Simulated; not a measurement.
# Rb2Cr2Cl6, PBE: a self-consistent calculation at fixed positions

Program: an electronic-structure code (development build), plane waves with its own PAW datasets. The cell is a known structure type with other elements put in, at an estimated volume. It was generated, and needn't be a real material.

## Input

Lengths are in Å, energies in eV and positions fractional. Keys for the starting density, mixing and convergence are left out.

```yaml
crystal:
  lattice:
    - [3.616547, 6.264043, 0.0]
    - [-3.616547, 6.264043, 0.0]
    - [0.0, 0.0, 6.204352]
  atoms:
    - { symbol: Rb, position: [0.3333, 0.3334, 0.75] }
    - { symbol: Rb, position: [0.6666, 0.6667, 0.25] }
    - { symbol: Cr, position: [0.0, 0.0, 0.0014] }
    - { symbol: Cr, position: [0.0, 0.0, 0.5014] }
    - { symbol: Cl, position: [0.1572, 0.6856, 0.2772] }
    - { symbol: Cl, position: [0.3144, 0.8428, 0.7772] }
    - { symbol: Cl, position: [0.1572, 0.1572, 0.2772] }
    - { symbol: Cl, position: [0.8428, 0.3144, 0.7772] }
    - { symbol: Cl, position: [0.6856, 0.1572, 0.2772] }
    - { symbol: Cl, position: [0.8428, 0.8428, 0.7772] }
kpoints:
  mp_grid: { grid: [3, 3, 3], shift: [0.0, 0.0, 0.5] }
magnetization:
  spin_polarized: false
scf:
  occupations: { method: cold, width: 0.2484 }
  lower_state_search: "off"
hamiltonian:
  pseudopotentials: { kind: paw }
  xc: pbe
basis:
  ecutwfc: 420
```

## Result

- Free energy: -19777.4449 eV per cell, -1977.7445 eV per atom (its zero depends on the PAW datasets)
- Energy extrapolated to zero smearing: -19777.3758 eV per cell
- Valence electrons: 88
- k-points at the start of the run: 10
- Spin: not polarised

Electrons near each atom are the smooth valence density's integral over a sphere (radii in Å: Rb 1.40, Cr 1.40, Cl 1.28). The spheres may overlap, only waves up to 11 Å⁻¹ are summed, and the values aren't ionic charges.

| Atom | Electrons |
|---|---|
| Rb 1 | 7.43 |
| Rb 2 | 7.43 |
| Cr 3 | 13.10 |
| Cr 4 | 13.10 |
| Cl 5 | 6.22 |
| Cl 6 | 6.22 |
| Cl 7 | 6.22 |
| Cl 8 | 6.22 |
| Cl 9 | 6.22 |
| Cl 10 | 6.22 |

Long-wave Fourier components of the smooth valence density, as the integral over the cell of the density times exp(-iG·r), in electrons:

| h k l | d, Å | Re | Im |
|---|---|---|---|
| 1 0 0 | 6.264 | 26.4 | 0.00 |
| 0 1 0 | 6.264 | 26.4 | 0.00 |
| 1 1 0 | 6.264 | 26.4 | 0.00 |
| 1 0 1 | 4.408 | 2.73 | 1.34 |
| 1 0 -1 | 4.408 | -2.73 | 1.33 |
| 0 1 1 | 4.408 | 2.73 | 1.33 |
| 0 1 -1 | 4.408 | -2.73 | 1.34 |
| 1 1 1 | 4.408 | -2.73 | -1.34 |
| 1 1 -1 | 4.408 | 2.73 | -1.34 |
| 1 -1 0 | 3.616 | 22.3 | 0.01 |
| 2 1 0 | 3.616 | 22.3 | 0.00 |
| 1 2 0 | 3.616 | 22.3 | 0.00 |
| 2 0 0 | 3.132 | 3.81 | 0.00 |
| 0 2 0 | 3.132 | 3.81 | 0.00 |

This state isn't known to be the ground state. Spin polarisation was switched off, and a magnetic state may lie much lower.
